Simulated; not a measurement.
# Zn2Br4, PBEsol: a self-consistent calculation at fixed positions

Program: an electronic-structure code (development build), plane waves with its own PAW datasets. The cell is strained, with displaced atoms. It was generated, and needn't be a real material.

## Input

Lengths are in Å, energies in eV and positions fractional. Keys for the starting density, mixing and convergence are left out.

```yaml
crystal:
  lattice:
    - [5.965369, 3.541962, 0.068534]
    - [-1.91411, 3.41319, -0.014099]
    - [0.028631, -2.284855, 6.294778]
  atoms:
    - { symbol: Zn, position: [0.031407, 0.002789, 0.977494] }
    - { symbol: Zn, position: [0.476896, 0.503504, 0.97024] }
    - { symbol: Br, position: [0.165028, 0.366201, 0.75636] }
    - { symbol: Br, position: [0.614444, 0.938436, 0.703003] }
    - { symbol: Br, position: [0.366847, 0.131646, 0.225854] }
    - { symbol: Br, position: [0.857416, 0.618838, 0.222137] }
kpoints:
  mp_grid: { grid: [3, 5, 3], shift: [0.5, 0.0, 0.5] }
magnetization:
  spin_polarized: false
scf:
  occupations: { method: methfessel_paxton, width: 0.0267 }
  lower_state_search: "off"
hamiltonian:
  pseudopotentials: { kind: paw }
  xc: pbesol
basis:
  ecutwfc: 420
```

## Result

- Free energy: -17511.5481 eV per cell, -2918.5914 eV per atom (its zero depends on the PAW datasets)
- Energy extrapolated to zero smearing: -17511.5481 eV per cell
- Valence electrons: 52
- k-points at the start of the run: 23
- Spin: not polarised

Electrons near each atom are the smooth valence density's integral over a sphere (radii in Å: Zn 1.40, Br 1.40). The spheres may overlap, only waves up to 11 Å⁻¹ are summed, and the values aren't ionic charges.

| Atom | Electrons |
|---|---|
| Zn 1 | 10.84 |
| Zn 2 | 11.00 |
| Br 3 | 6.10 |
| Br 4 | 5.99 |
| Br 5 | 6.03 |
| Br 6 | 5.96 |

Long-wave Fourier components of the smooth valence density, as its integral over the cell times exp(-iG·r), in electrons:

| h k l | d, Å | Re | Im |
|---|---|---|---|
| 1 0 0 | 6.845 | -1.85 | -4.59 |
| 0 0 1 | 6.298 | 21.6 | 3.39 |
| 1 0 -1 | 5.059 | -0.61 | -3.06 |
| 1 0 1 | 4.302 | 2.78 | -5.53 |
| 0 1 -1 | 3.744 | -2.49 | -1.21 |
| 0 1 0 | 3.728 | 0.81 | -1.62 |
| 2 0 0 | 3.422 | 14.3 | -0.50 |
| 1 1 -1 | 3.386 | 19.1 | -4.30 |
| 1 -1 0 | 3.310 | 17.2 | -0.60 |
| 1 1 0 | 3.239 | 4.41 | 0.40 |
| 2 0 -1 | 3.234 | 3.46 | -1.56 |
| 1 -1 1 | 3.192 | 5.30 | -0.02 |
| 0 0 2 | 3.149 | 4.77 | 2.07 |
| 1 0 -2 | 3.054 | -1.65 | -2.52 |

This state isn't known to be the ground state.
